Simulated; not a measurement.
# Ba2Pd2I2, r2SCAN: a self-consistent calculation at fixed positions

Program: an electronic-structure code (development build), plane waves with its own PAW datasets. The cell is a known structure type with other elements put in, at an estimated volume. It was generated, and needn't be a real material.

## Input

Lengths are in Å, energies in eV and positions fractional. Keys for the starting density, mixing and convergence are left out.

```yaml
crystal:
  lattice:
    - [4.983316, 0.0, 0.0]
    - [0.0, 4.983316, 0.0]
    - [0.0, 0.0, 8.12008]
  atoms:
    - { symbol: Ba, position: [0.0, 0.5, 0.19] }
    - { symbol: Ba, position: [0.5, 0.0, 0.81] }
    - { symbol: Pd, position: [0.0, 0.0, 0.0] }
    - { symbol: Pd, position: [0.5, 0.5, 0.0] }
    - { symbol: I, position: [0.0, 0.5, 0.68] }
    - { symbol: I, position: [0.5, 0.0, 0.32] }
kpoints:
  mp_grid: { grid: [4, 4, 3], shift: [0.5, 0.5, 0.0] }
magnetization:
  spin_polarized: false
scf:
  occupations: { method: gaussian, width: 0.0657 }
  lower_state_search: "off"
hamiltonian:
  pseudopotentials: { kind: paw }
  xc: r2scan
basis:
  ecutwfc: 500
```

## Result

- Free energy: -40960.8301 eV per cell, -6826.8050 eV per atom (its zero depends on the PAW datasets)
- Energy extrapolated to zero smearing: -40960.8165 eV per cell
- Valence electrons: 90
- k-points at the start of the run: 6
- Spin: not polarised

Electrons near each atom are the smooth valence density's integral over a sphere (radii in Å: Ba 1.40, Pd 1.40, I 1.40). The spheres may overlap, only waves up to 11 Å⁻¹ are summed, and the values aren't ionic charges.

| Atom | Electrons |
|---|---|
| Ba 1 | 7.44 |
| Ba 2 | 7.44 |
| Pd 3 | 17.29 |
| Pd 4 | 17.29 |
| I 5 | 15.10 |
| I 6 | 15.10 |

Long-wave Fourier components of the smooth valence density, as its integral over the cell times exp(-iG·r), in electrons:

| h k l | d, Å | Re | Im |
|---|---|---|---|
| 0 0 1 | 8.120 | 26.6 | 0.00 |
| 0 1 1 | 4.247 | 0.00 | -13.1 |
| 0 1 -1 | 4.247 | 0.00 | 13.1 |
| 1 0 1 | 4.247 | 0.00 | 13.1 |
| 1 0 -1 | 4.247 | 0.00 | -13.1 |
| 0 0 2 | 4.060 | 4.71 | 0.00 |
| 1 1 0 | 3.524 | -5.51 | 0.00 |
| 1 -1 0 | 3.524 | -5.51 | 0.00 |
| 1 1 1 | 3.232 | 31.1 | 0.00 |
| 1 1 -1 | 3.232 | 31.1 | 0.00 |
| 1 -1 1 | 3.232 | 31.1 | 0.00 |
| 1 -1 -1 | 3.232 | 31.1 | 0.00 |
| 0 1 2 | 3.148 | 0.00 | 21.4 |
| 0 1 -2 | 3.148 | 0.00 | -21.4 |

This state isn't known to be the ground state.
